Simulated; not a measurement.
# Se8Tb4Pd4, PBE: a self-consistent calculation at fixed positions

Program: an electronic-structure code (development build), plane waves with its own PAW datasets. The cell is a known structure type with other elements put in, then strained and with its atoms displaced. It was generated, and needn't be a real material.

## Input

Lengths are in Å, energies in eV and positions fractional. Keys for the starting density, mixing and convergence are left out.

```yaml
crystal:
  lattice:
    - [6.44723, 0.001233, 0.185909]
    - [0.001366, 7.149074, 0.139061]
    - [-0.680827, 0.131777, 6.711939]
  atoms:
    - { symbol: Se, position: [0.393926, 0.606785, 0.714522] }
    - { symbol: Se, position: [0.608771, 0.139699, 0.778038] }
    - { symbol: Se, position: [0.587163, 0.411121, 0.274283] }
    - { symbol: Se, position: [0.427515, 0.895684, 0.225975] }
    - { symbol: Tb, position: [0.804864, 0.051225, 0.202631] }
    - { symbol: Tb, position: [0.185756, 0.55779, 0.292594] }
    - { symbol: Tb, position: [0.150162, 0.956406, 0.774355] }
    - { symbol: Tb, position: [0.817025, 0.457599, 0.71061] }
    - { symbol: Pd, position: [0.391569, 0.164091, 0.425862] }
    - { symbol: Pd, position: [0.552761, 0.672464, 0.058217] }
    - { symbol: Pd, position: [0.568164, 0.827778, 0.556393] }
    - { symbol: Pd, position: [0.431747, 0.342496, 0.941513] }
    - { symbol: Se, position: [0.083139, 0.21359, 0.510157] }
    - { symbol: Se, position: [0.927681, 0.742737, 0.010605] }
    - { symbol: Se, position: [0.892695, 0.759806, 0.496679] }
    - { symbol: Se, position: [0.112563, 0.296902, 0.993986] }
kpoints:
  mp_grid: { grid: [3, 3, 3], shift: [0.0, 0.0, 0.0] }
magnetization:
  spin_polarized: false
scf:
  occupations: { method: fermi_dirac }
  lower_state_search: "off"
hamiltonian:
  pseudopotentials: { kind: paw }
  xc: pbe
basis:
  ecutwfc: 420
```

## Result

- Free energy: -111411.1283 eV per cell, -6963.1955 eV per atom (its zero depends on the PAW datasets)
- Energy extrapolated to zero smearing: -111409.6035 eV per cell
- Valence electrons: 276
- k-points at the start of the run: 14
- Spin: not polarised

Electrons near each atom are the smooth valence density's integral over a sphere (radii in Å: Se 1.40, Tb 1.40, Pd 1.40). The spheres may overlap, only waves up to 11 Å⁻¹ are summed, and the values aren't ionic charges.

| Atom | Electrons |
|---|---|
| Se 1 | 15.48 |
| Se 2 | 15.36 |
| Se 3 | 15.40 |
| Se 4 | 15.65 |
| Tb 5 | 16.98 |
| Tb 6 | 16.98 |
| Tb 7 | 17.04 |
| Tb 8 | 17.04 |
| Pd 9 | 17.80 |
| Pd 10 | 17.82 |
| Pd 11 | 17.83 |
| Pd 12 | 18.04 |
| Se 13 | 15.61 |
| Se 14 | 15.30 |
| Se 15 | 15.49 |
| Se 16 | 15.52 |

Long-wave Fourier components of the smooth valence density, as its integral over the cell times exp(-iG·r), in electrons:

| h k l | d, Å | Re | Im |
|---|---|---|---|
| 0 1 0 | 7.145 | -4.02 | 1.96 |
| 0 0 1 | 6.725 | -1.21 | -1.04 |
| 1 0 0 | 6.433 | -28.6 | -2.74 |
| 0 1 1 | 4.995 | -10.3 | -4.97 |
| 1 0 -1 | 4.826 | -1.00 | -6.95 |
| 0 1 -1 | 4.804 | -20.1 | -0.29 |
| 1 1 0 | 4.790 | -11.8 | 2.94 |
| 1 -1 0 | 4.772 | 22.1 | 3.50 |
| 1 0 1 | 4.489 | -3.67 | 8.27 |
| 1 -1 -1 | 4.047 | -8.94 | 0.33 |
| 1 1 -1 | 3.953 | -0.15 | 3.56 |
| 1 1 1 | 3.851 | 38.3 | 19.8 |
| 1 -1 1 | 3.753 | 32.3 | 4.44 |
| 0 2 0 | 3.572 | -19.3 | -1.98 |

This state isn't known to be the ground state.
